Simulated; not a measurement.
# Te2AuAg, r2SCAN with spin-orbit coupling: a self-consistent calculation at fixed positions

Program: an electronic-structure code (development build), plane waves with its own PAW datasets. The cell is a known structure type with other elements put in, then strained and with its atoms displaced. It was generated, and needn't be a real material.

## Input

Lengths are in Å, energies in eV and positions fractional. Keys for the starting density, mixing and convergence are left out.

```yaml
crystal:
  lattice:
    - [3.124478, -0.0305, 0.019328]
    - [-0.039591, 4.091862, -0.079777]
    - [0.042589, -0.135424, 7.003585]
  atoms:
    - { symbol: Te, position: [0.498893, 0.503426, 0.781506] }
    - { symbol: Au, position: [0.503544, 0.997935, 0.534003] }
    - { symbol: Ag, position: [0.998437, 0.495127, 0.463921] }
    - { symbol: Te, position: [0.985776, 0.002795, 0.219093] }
kpoints:
  mp_grid: { grid: [6, 5, 3], shift: [0.0, 0.0, 0.0] }
magnetization:
  noncollinear: true
  spin_orbit: true
scf:
  occupations: { method: fermi_dirac }
hamiltonian:
  pseudopotentials: { kind: paw_fr }
  xc: r2scan
basis:
  ecutwfc: 500
```

## Result

- Free energy: -34699.9209 eV per cell, -8674.9802 eV per atom (its zero depends on the PAW datasets)
- Energy extrapolated to zero smearing: -34699.9010 eV per cell
- Valence electrons: 70
- k-points at the start of the run: 46
- Spin: spinor wavefunctions, with every site's spin moment under 0.01 μB

Electrons near each atom are the smooth valence density's integral over a sphere (radii in Å: Te 1.40, Au 1.40, Ag 1.40). The spheres may overlap, only waves up to 11 Å⁻¹ are summed, and the values aren't ionic charges.

| Atom | Electrons |
|---|---|
| Te 1 | 14.20 |
| Au 2 | 18.29 |
| Ag 3 | 18.59 |
| Te 4 | 14.22 |

Long-wave Fourier components of the smooth valence density, as the integral over the cell of the density times exp(-iG·r), in electrons:

| h k l | d, Å | Re | Im |
|---|---|---|---|
| 0 0 1 | 6.999 | -28.3 | -0.28 |
| 0 1 0 | 4.089 | -0.58 | -0.22 |
| 0 1 -1 | 3.592 | 1.13 | 15.3 |
| 0 0 2 | 3.500 | 4.99 | 0.69 |
| 0 1 1 | 3.473 | 0.09 | -14.4 |
| 1 0 0 | 3.124 | 0.86 | 1.20 |
| 1 0 1 | 2.865 | -0.12 | -23.0 |
| 1 0 -1 | 2.840 | -1.78 | 22.4 |
| 0 1 -2 | 2.711 | -0.92 | 15.8 |
| 0 1 2 | 2.609 | -0.78 | -15.6 |
| 1 -1 0 | 2.506 | -4.90 | 1.64 |
| 1 1 0 | 2.460 | -4.78 | 0.10 |
| 1 -1 1 | 2.384 | 22.5 | 0.09 |
| 1 0 2 | 2.344 | 1.25 | 2.26 |

This state isn't known to be the ground state.
